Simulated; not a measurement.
# Sm3Pd3Tl3, r2SCAN: a self-consistent calculation at fixed positions

Program: an electronic-structure code (development build), plane waves with its own PAW datasets. The cell matches entry 1523611 of the Crystallography Open Database, at 0.998 times its volume per atom.

## Input

Lengths are in Å, energies in eV and positions fractional. Keys for the starting density, mixing and convergence are left out.

```yaml
crystal:
  lattice:
    - [7.780945, 0.0, 0.0]
    - [-3.890472, 6.738496, 0.0]
    - [0.0, 0.0, 3.839012]
  atoms:
    - { symbol: Sm, position: [0.585, 0.0, 0.5] }
    - { symbol: Sm, position: [0.415, 0.415, 0.5] }
    - { symbol: Sm, position: [0.0, 0.585, 0.5] }
    - { symbol: Pd, position: [0.0, 0.0, 0.5] }
    - { symbol: Tl, position: [0.245, 0.0, 0.0] }
    - { symbol: Tl, position: [0.755, 0.755, 0.0] }
    - { symbol: Tl, position: [0.0, 0.245, 0.0] }
    - { symbol: Pd, position: [0.3333, 0.6667, 0.0] }
    - { symbol: Pd, position: [0.6667, 0.3333, 0.0] }
kpoints:
  mp_grid: { grid: [3, 3, 5], shift: [0.0, 0.0, 0.5] }
magnetization:
  spin_polarized: false
scf:
  occupations: { method: fermi_dirac, width: 0.0905 }
  lower_state_search: standard
hamiltonian:
  pseudopotentials: { kind: paw }
  xc: r2scan
basis:
  ecutwfc: 500
```

## Result

- Free energy: -80098.3428 eV per cell, -8899.8159 eV per atom (its zero depends on the PAW datasets)
- Energy extrapolated to zero smearing: -80098.1241 eV per cell
- Valence electrons: 141
- k-points at the start of the run: 23 (the crystal's symmetry wasn't imposed)
- Spin: not polarised

Electrons near each atom are the smooth valence density's integral over a sphere (radii in Å: Sm 1.40, Pd 1.40, Tl 1.40). The spheres may overlap, only waves up to 11 Å⁻¹ are summed, and the values aren't ionic charges.

| Atom | Electrons |
|---|---|
| Sm 1 | 13.71 |
| Sm 2 | 13.71 |
| Sm 3 | 13.71 |
| Pd 4 | 17.54 |
| Tl 5 | 11.49 |
| Tl 6 | 11.49 |
| Tl 7 | 11.49 |
| Pd 8 | 17.37 |
| Pd 9 | 17.37 |

Long-wave Fourier components of the smooth valence density, as its integral over the cell times exp(-iG·r), in electrons:

| h k l | d, Å | Re | Im |
|---|---|---|---|
| 1 0 0 | 6.739 | 2.04 | 0.00 |
| 0 1 0 | 6.739 | 2.04 | 0.00 |
| 1 -1 0 | 6.739 | 2.03 | 0.00 |
| 1 1 0 | 3.890 | 20.0 | 3.30 |
| 2 -1 0 | 3.890 | 20.0 | -3.30 |
| 1 -2 0 | 3.890 | 20.0 | 3.30 |
| 0 0 1 | 3.839 | 7.99 | 0.00 |
| 2 0 0 | 3.369 | 11.1 | 0.00 |
| 0 2 0 | 3.369 | 11.1 | 0.00 |
| 2 -2 0 | 3.369 | 11.1 | 0.00 |
| 1 0 1 | 3.336 | -10.3 | 0.00 |
| 1 0 -1 | 3.336 | -10.3 | 0.00 |
| 0 1 1 | 3.336 | -10.3 | 0.00 |
| 0 1 -1 | 3.336 | -10.3 | 0.00 |

This state isn't known to be the ground state.
